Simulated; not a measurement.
# VK3O8C, a composed functional: a self-consistent calculation at fixed positions

Program: an electronic-structure code (development build), plane waves with its own PAW datasets. The cell is disordered. It was generated, and needn't be a real material.

## Input

Lengths are in Å, energies in eV and positions fractional. Keys for the starting density, mixing and convergence are left out.

```yaml
crystal:
  lattice:
    - [7.023561, -0.087983, -0.234324]
    - [0.196982, 5.535085, 0.202783]
    - [0.198703, 0.465021, 5.757828]
  atoms:
    - { symbol: V, position: [0.195411, 0.783035, 0.700486] }
    - { symbol: K, position: [0.852236, 0.051184, 0.939549] }
    - { symbol: K, position: [0.434844, 0.293761, 0.637132] }
    - { symbol: K, position: [0.39773, 0.892758, 0.189089] }
    - { symbol: O, position: [0.659678, 0.604331, 0.98811] }
    - { symbol: O, position: [0.185972, 0.486012, 0.292997] }
    - { symbol: O, position: [0.093874, 0.187062, 0.434362] }
    - { symbol: O, position: [0.000999, 0.739055, 0.364758] }
    - { symbol: O, position: [0.16146, 0.28764, 0.064759] }
    - { symbol: O, position: [0.578426, 0.773203, 0.632019] }
    - { symbol: O, position: [0.762965, 0.950517, 0.401178] }
    - { symbol: O, position: [0.489407, 0.41048, 0.166138] }
    - { symbol: C, position: [0.797292, 0.557412, 0.663983] }
kpoints:
  mp_grid: { grid: [3, 3, 3], shift: [0.0, 0.0, 0.0] }
magnetization:
  spin_polarized: false
scf:
  occupations: { method: methfessel_paxton, width: 0.1489 }
  lower_state_search: "off"
hamiltonian:
  pseudopotentials: { kind: paw }
  xc: { exchange: r2scan, correlation: pbe }
basis:
  ecutwfc: 500
```

## Result

- Free energy: -12309.9294 eV per cell, -946.9176 eV per atom (its zero depends on the PAW datasets)
- Energy extrapolated to zero smearing: -12309.9380 eV per cell
- Valence electrons: 92
- k-points at the start of the run: 14
- Spin: not polarised

Electrons near each atom are the smooth valence density's integral over a sphere (radii in Å: V 1.40, K 1.40, O 0.95, C 1.06). The spheres may overlap, only waves up to 11 Å⁻¹ are summed, and the values aren't ionic charges.

| Atom | Electrons |
|---|---|
| V 1 | 11.39 |
| K 2 | 7.83 |
| K 3 | 7.86 |
| K 4 | 7.87 |
| O 5 | 5.29 |
| O 6 | 5.25 |
| O 7 | 5.27 |
| O 8 | 5.27 |
| O 9 | 5.32 |
| O 10 | 5.36 |
| O 11 | 5.26 |
| O 12 | 5.31 |
| C 13 | 2.88 |

Long-wave Fourier components of the smooth valence density, as its integral over the cell times exp(-iG·r), in electrons:

| h k l | d, Å | Re | Im |
|---|---|---|---|
| 1 0 0 | 7.026 | -1.37 | -9.34 |
| 0 0 1 | 5.740 | -5.40 | -2.95 |
| 0 1 0 | 5.502 | 1.67 | 8.99 |
| 1 0 -1 | 4.450 | -0.15 | 6.98 |
| 1 0 1 | 4.440 | -7.85 | 2.60 |
| 1 1 0 | 4.379 | 1.81 | 4.54 |
| 1 -1 0 | 4.287 | 10.7 | 4.98 |
| 0 1 1 | 4.229 | -9.62 | -4.48 |
| 0 1 -1 | 3.757 | 3.62 | -8.12 |
| 1 1 1 | 3.648 | 7.15 | 1.46 |
| 1 -1 -1 | 3.600 | -4.88 | 7.02 |
| 2 0 0 | 3.513 | -3.06 | -8.21 |
| 1 1 -1 | 3.336 | 0.47 | -16.7 |
| 1 -1 1 | 3.290 | 11.8 | 0.80 |

This state isn't known to be the ground state.
